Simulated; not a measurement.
# NTa, r2SCAN: a self-consistent calculation at fixed positions

Program: an electronic-structure code (development build), plane waves with its own PAW datasets. The cell matches entry 1538016 of the Crystallography Open Database, at 1.006 times its volume per atom.

## Input

Lengths are in Å, energies in eV and positions fractional. Keys for the starting density, mixing and convergence are left out.

```yaml
crystal:
  lattice:
    - [2.94393438, 0.0, 0.0]
    - [-1.47196719, 2.54951932, 0.0]
    - [0.0, 0.0, 2.88882329]
  atoms:
    - { symbol: "N", position: [0.0, 0.0, 0.0] }
    - { symbol: Ta, position: [0.3333, 0.6667, 0.5] }
kpoints:
  mp_grid: { grid: [7, 7, 6], shift: [0.0, 0.0, 0.5] }
magnetization:
  spin_polarized: false
scf:
  occupations: { method: fermi_dirac }
  lower_state_search: "off"
hamiltonian:
  pseudopotentials: { kind: paw }
  xc: r2scan
basis:
  ecutwfc: 500
```

## Result

- Free energy: -10331.8018 eV per cell, -5165.9009 eV per atom (its zero depends on the PAW datasets)
- Energy extrapolated to zero smearing: -10331.8007 eV per cell
- Valence electrons: 18
- k-points at the start of the run: 48
- Spin: not polarised

Electrons near each atom are the smooth valence density's integral over a sphere (radii in Å: N 1.02, Ta 1.40). The spheres may overlap, only waves up to 11 Å⁻¹ are summed, and the values aren't ionic charges.

| Atom | Electrons |
|---|---|
| N 1 | 5.08 |
| Ta 2 | 11.62 |

Long-wave Fourier components of the smooth valence density, as its integral over the cell times exp(-iG·r), in electrons:

| h k l | d, Å | Re | Im |
|---|---|---|---|
| 0 0 1 | 2.889 | -3.06 | 0.00 |
| 1 -1 0 | 2.550 | 0.24 | 4.52 |
| 0 1 0 | 2.550 | 0.24 | 4.52 |
| 1 0 0 | 2.550 | 0.24 | -4.52 |
| 1 -1 1 | 1.911 | 3.52 | -2.66 |
| 1 -1 -1 | 1.911 | 3.52 | -2.66 |
| 0 1 1 | 1.911 | 3.52 | -2.67 |
| 0 1 -1 | 1.911 | 3.52 | -2.67 |
| 1 0 1 | 1.911 | 3.52 | 2.67 |
| 1 0 -1 | 1.911 | 3.52 | 2.67 |
| 1 -2 0 | 1.472 | 2.48 | 0.00 |
| 2 -1 0 | 1.472 | 2.48 | 0.00 |
| 1 1 0 | 1.472 | 2.48 | 0.00 |
| 0 0 2 | 1.444 | 2.38 | 0.00 |

This state isn't known to be the ground state.
